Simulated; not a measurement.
# Ag4Lu, PBE: a self-consistent calculation at fixed positions

Program: an electronic-structure code (development build), plane waves with its own PAW datasets. The cell is strained, with displaced atoms. It was generated, and needn't be a real material.

## Input

Lengths are in Å, energies in eV and positions fractional. Keys for the starting density, mixing and convergence are left out.

```yaml
crystal:
  lattice:
    - [0.00625, -0.027604, 4.336278]
    - [3.459905, -3.498421, 2.19529]
    - [3.380528, 3.425295, -2.185265]
  atoms:
    - { symbol: Ag, position: [0.382025, 0.825927, 0.582531] }
    - { symbol: Ag, position: [0.183106, 0.399582, 0.76232] }
    - { symbol: Ag, position: [0.585947, 0.242313, 0.391927] }
    - { symbol: Ag, position: [0.8825, 0.625708, 0.234545] }
    - { symbol: Lu, position: [0.000209, 0.005687, 0.003138] }
kpoints:
  mp_grid: { grid: [5, 4, 4], shift: [0.0, 0.5, 0.5] }
magnetization:
  spin_polarized: false
scf:
  occupations: { method: fermi_dirac }
  lower_state_search: "off"
hamiltonian:
  pseudopotentials: { kind: paw }
  xc: pbe
basis:
  ecutwfc: 420
```

## Result

- Free energy: -45095.3136 eV per cell, -9019.0627 eV per atom (its zero depends on the PAW datasets)
- Energy extrapolated to zero smearing: -45095.2813 eV per cell
- Valence electrons: 101
- k-points at the start of the run: 40
- Spin: not polarised

Electrons near each atom are the smooth valence density's integral over a sphere (radii in Å: Ag 1.40, Lu 1.40). The spheres may overlap, only waves up to 11 Å⁻¹ are summed, and the values aren't ionic charges.

| Atom | Electrons |
|---|---|
| Ag 1 | 18.08 |
| Ag 2 | 18.04 |
| Ag 3 | 18.06 |
| Ag 4 | 18.09 |
| Lu 5 | 22.76 |

Long-wave Fourier components of the smooth valence density, as its integral over the cell times exp(-iG·r), in electrons:

| h k l | d, Å | Re | Im |
|---|---|---|---|
| 0 1 0 | 4.908 | 4.92 | -0.60 |
| 0 0 1 | 4.805 | -2.59 | -2.51 |
| 1 1 -1 | 3.692 | -0.38 | 3.06 |
| 1 1 0 | 3.667 | 2.69 | 5.97 |
| 1 0 -1 | 3.658 | 7.10 | 5.17 |
| 1 0 0 | 3.650 | 12.5 | -5.75 |
| 0 1 -1 | 3.447 | 7.37 | -1.15 |
| 0 1 1 | 3.420 | 13.6 | 0.65 |
| 1 2 -1 | 2.540 | 11.1 | 1.46 |
| 1 2 0 | 2.526 | 53.8 | -15.0 |
| 1 -1 0 | 2.509 | 0.94 | -5.00 |
| 1 1 -2 | 2.508 | 56.6 | -12.3 |
| 1 -1 -1 | 2.507 | 57.6 | 2.89 |
| 1 0 -2 | 2.492 | 5.82 | 3.72 |

This state isn't known to be the ground state.
